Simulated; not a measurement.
# Ir2Mg2, PBE: a self-consistent calculation at fixed positions

Program: an electronic-structure code (development build), plane waves with its own PAW datasets. The cell is a known structure type with other elements put in, then strained and with its atoms displaced. It was generated, and needn't be a real material.

## Input

Lengths are in Å, energies in eV and positions fractional. Keys for the starting density, mixing and convergence are left out.

```yaml
crystal:
  lattice:
    - [4.294342, 0.067189, -0.061241]
    - [0.081259, 5.550441, -0.016115]
    - [-0.038376, -0.013601, 4.802816]
  atoms:
    - { symbol: Ir, position: [0.928099, 0.192057, 0.273001] }
    - { symbol: Ir, position: [0.971472, 0.823863, 0.722772] }
    - { symbol: Mg, position: [0.439377, 0.697916, 0.13953] }
    - { symbol: Mg, position: [0.503162, 0.275671, 0.697442] }
kpoints:
  mp_grid: { grid: [4, 3, 4], shift: [0.0, 0.0, 0.5] }
magnetization:
  spin_polarized: false
scf:
  occupations: { method: fermi_dirac }
  lower_state_search: "off"
hamiltonian:
  pseudopotentials: { kind: paw }
  xc: pbe
basis:
  ecutwfc: 420
```

## Result

- Free energy: -27713.2502 eV per cell, -6928.3126 eV per atom (its zero depends on the PAW datasets)
- Energy extrapolated to zero smearing: -27713.1279 eV per cell
- Valence electrons: 54
- k-points at the start of the run: 24
- Spin: not polarised

Electrons near each atom are the smooth valence density's integral over a sphere (radii in Å: Ir 1.40, Mg 1.40). The spheres may overlap, only waves up to 11 Å⁻¹ are summed, and the values aren't ionic charges.

| Atom | Electrons |
|---|---|
| Ir 1 | 15.44 |
| Ir 2 | 15.44 |
| Mg 3 | 8.63 |
| Mg 4 | 8.66 |

Long-wave Fourier components of the smooth valence density, as its integral over the cell times exp(-iG·r), in electrons:

| h k l | d, Å | Re | Im |
|---|---|---|---|
| 0 1 0 | 5.548 | 7.44 | -0.94 |
| 0 0 1 | 4.802 | -1.67 | 1.45 |
| 1 0 0 | 4.292 | 8.83 | 5.15 |
| 0 1 -1 | 3.640 | 5.89 | 5.17 |
| 0 1 1 | 3.622 | -11.1 | 8.70 |
| 1 1 0 | 3.446 | 17.5 | 4.76 |
| 1 -1 0 | 3.346 | 6.13 | 2.17 |
| 1 0 -1 | 3.236 | -5.63 | -1.98 |
| 1 0 1 | 3.166 | -4.51 | -3.61 |
| 1 1 -1 | 2.828 | 26.4 | 0.23 |
| 0 2 0 | 2.774 | -24.1 | -0.75 |
| 1 1 1 | 2.772 | -23.9 | -12.3 |
| 1 -1 -1 | 2.764 | -28.8 | -0.85 |
| 1 -1 1 | 2.728 | 25.9 | 13.6 |

This state isn't known to be the ground state.
